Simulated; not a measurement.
# Rh2Sn4, PBE: a self-consistent calculation at fixed positions

Program: an electronic-structure code (development build), plane waves with its own PAW datasets. The cell is a known structure type with other elements put in, at an estimated volume. It was generated, and needn't be a real material.

## Input

Lengths are in Å, energies in eV and positions fractional. Keys for the starting density, mixing and convergence are left out.

```yaml
crystal:
  lattice:
    - [0.0, 3.14780078, 3.14780078]
    - [3.14780078, 0.0, 3.14780078]
    - [6.29560157, 6.29560157, 0.0]
  atoms:
    - { symbol: Rh, position: [0.0, 0.0, 0.0], spin: 1.0 }
    - { symbol: Rh, position: [0.0, 0.0, 0.5], spin: 1.0 }
    - { symbol: Sn, position: [0.25, 0.25, 0.125] }
    - { symbol: Sn, position: [0.25, 0.25, 0.625] }
    - { symbol: Sn, position: [0.75, 0.75, 0.375] }
    - { symbol: Sn, position: [0.75, 0.75, 0.875] }
kpoints:
  mp_grid: { grid: [5, 5, 3], shift: [0.5, 0.5, 0.0] }
magnetization:
  spin_polarized: true
scf:
  occupations: { method: gaussian, width: 0.0834 }
hamiltonian:
  pseudopotentials: { kind: paw }
  xc: pbe
basis:
  ecutwfc: 420
```

## Result

- Free energy: -36904.8428 eV per cell, -6150.8071 eV per atom (its zero depends on the PAW datasets)
- Energy extrapolated to zero smearing: -36904.8367 eV per cell
- Valence electrons: 90
- k-points at the start of the run: 24
- Spin: collinear, with every site's spin moment under 0.01 μB

Electrons near each atom are the smooth valence density's integral over a sphere (radii in Å: Rh 1.40, Sn 1.40). The spheres may overlap, only waves up to 11 Å⁻¹ are summed, and the values aren't ionic charges.

| Atom | Electrons |
|---|---|
| Rh 1 | 16.50 |
| Rh 2 | 16.50 |
| Sn 3 | 12.35 |
| Sn 4 | 12.35 |
| Sn 5 | 12.35 |
| Sn 6 | 12.35 |

Long-wave Fourier components of the smooth valence density, as the integral over the cell of the density times exp(-iG·r), in electrons:

| h k l | d, Å | Re | Im |
|---|---|---|---|
| 0 0 2 | 3.635 | 24.8 | 0.00 |
| 0 1 0 | 3.635 | 24.8 | 0.00 |
| 1 1 2 | 3.635 | 24.8 | 0.00 |
| 1 0 0 | 3.635 | 24.8 | 0.00 |
| 1 1 0 | 3.148 | -11.5 | 0.00 |
| 0 1 2 | 3.148 | -11.5 | 0.00 |
| 1 0 2 | 3.148 | -11.5 | 0.00 |
| 0 1 -2 | 2.226 | 39.4 | 0.00 |
| 1 0 -2 | 2.226 | 39.4 | 0.00 |
| 1 1 4 | 2.226 | 39.3 | 0.00 |
| 1 2 2 | 2.226 | 39.3 | 0.00 |
| 2 1 2 | 2.226 | 39.3 | 0.00 |
| 1 -1 0 | 2.226 | 39.4 | 0.00 |
| 0 1 4 | 1.898 | 12.1 | 0.00 |

This state isn't known to be the ground state.
